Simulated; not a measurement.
# CNH5, BLYP: a self-consistent calculation at fixed positions

Program: an electronic-structure code (development build), plane waves with its own PAW datasets. The system is an isolated atom, molecule or cluster in a periodic box.

## Input

Lengths are in Å, energies in eV and positions fractional. Keys for the starting density, mixing and convergence are left out.

```yaml
crystal:
  lattice:
    - [13.341091, 0.0, 0.0]
    - [0.0, 13.394029, 0.0]
    - [0.0, 0.0, 13.927773]
  atoms:
    - { symbol: C, position: [0.495967546, 0.517103806, 0.448389346] }
    - { symbol: "N", position: [0.522620456, 0.485249124, 0.54294906] }
    - { symbol: H, position: [0.566869562, 0.531674531, 0.418390001] }
    - { symbol: H, position: [0.433130438, 0.568581462, 0.443956386] }
    - { symbol: H, position: [0.457813524, 0.451466839, 0.414885595] }
    - { symbol: H, position: [0.498614416, 0.546875258, 0.585114405] }
    - { symbol: H, position: [0.481361396, 0.431418538, 0.561495655] }
kpoints:
  mp_grid: { grid: [1, 1, 1], shift: [0.0, 0.0, 0.0] }
magnetization:
  spin_polarized: false
scf:
  occupations: { method: fermi_dirac }
  lower_state_search: "off"
hamiltonian:
  pseudopotentials: { kind: paw }
  xc: blyp
total_charge: -1
basis:
  ecutwfc: 420
```

## Result

- Free energy: -718.1309 eV per cell, -102.5901 eV per atom (its zero depends on the PAW datasets)
- Energy extrapolated to zero smearing: -718.0561 eV per cell
- Valence electrons: 15
- k-points at the start of the run: 1
- Spin: not polarised

Electrons near each atom are the smooth valence density's integral over a sphere (radii in Å: C 1.06, N 1.02, H 0.66). The spheres may overlap, only waves up to 11 Å⁻¹ are summed, and the values aren't ionic charges.

| Atom | Electrons |
|---|---|
| C 1 | 4.79 |
| N 2 | 5.54 |
| H 3 | 0.93 |
| H 4 | 0.89 |
| H 5 | 0.86 |
| H 6 | 0.90 |
| H 7 | 1.13 |

Long-wave Fourier components of the smooth valence density, as its integral over the cell times exp(-iG·r), in electrons:

| h k l | d, Å | Re | Im |
|---|---|---|---|
| 0 0 1 | 13.928 | -12.9 | -0.33 |
| 0 1 0 | 13.394 | -13.4 | 0.15 |
| 1 0 0 | 13.341 | -13.5 | 0.12 |
| 0 1 1 | 9.654 | 12.7 | 0.19 |
| 0 1 -1 | 9.654 | 12.0 | -0.38 |
| 1 0 1 | 9.634 | 12.1 | 0.00 |
| 1 0 -1 | 9.634 | 12.6 | -0.47 |
| 1 1 0 | 9.452 | 12.9 | -0.41 |
| 1 -1 0 | 9.452 | 12.8 | -0.21 |
| 1 1 1 | 7.821 | -11.8 | 0.17 |
| 1 1 -1 | 7.821 | -11.7 | 0.66 |
| 1 -1 1 | 7.821 | -11.1 | -0.04 |
| 1 -1 -1 | 7.821 | -12.2 | 0.59 |
| 0 0 2 | 6.964 | 9.61 | 0.49 |

This state isn't known to be the ground state.
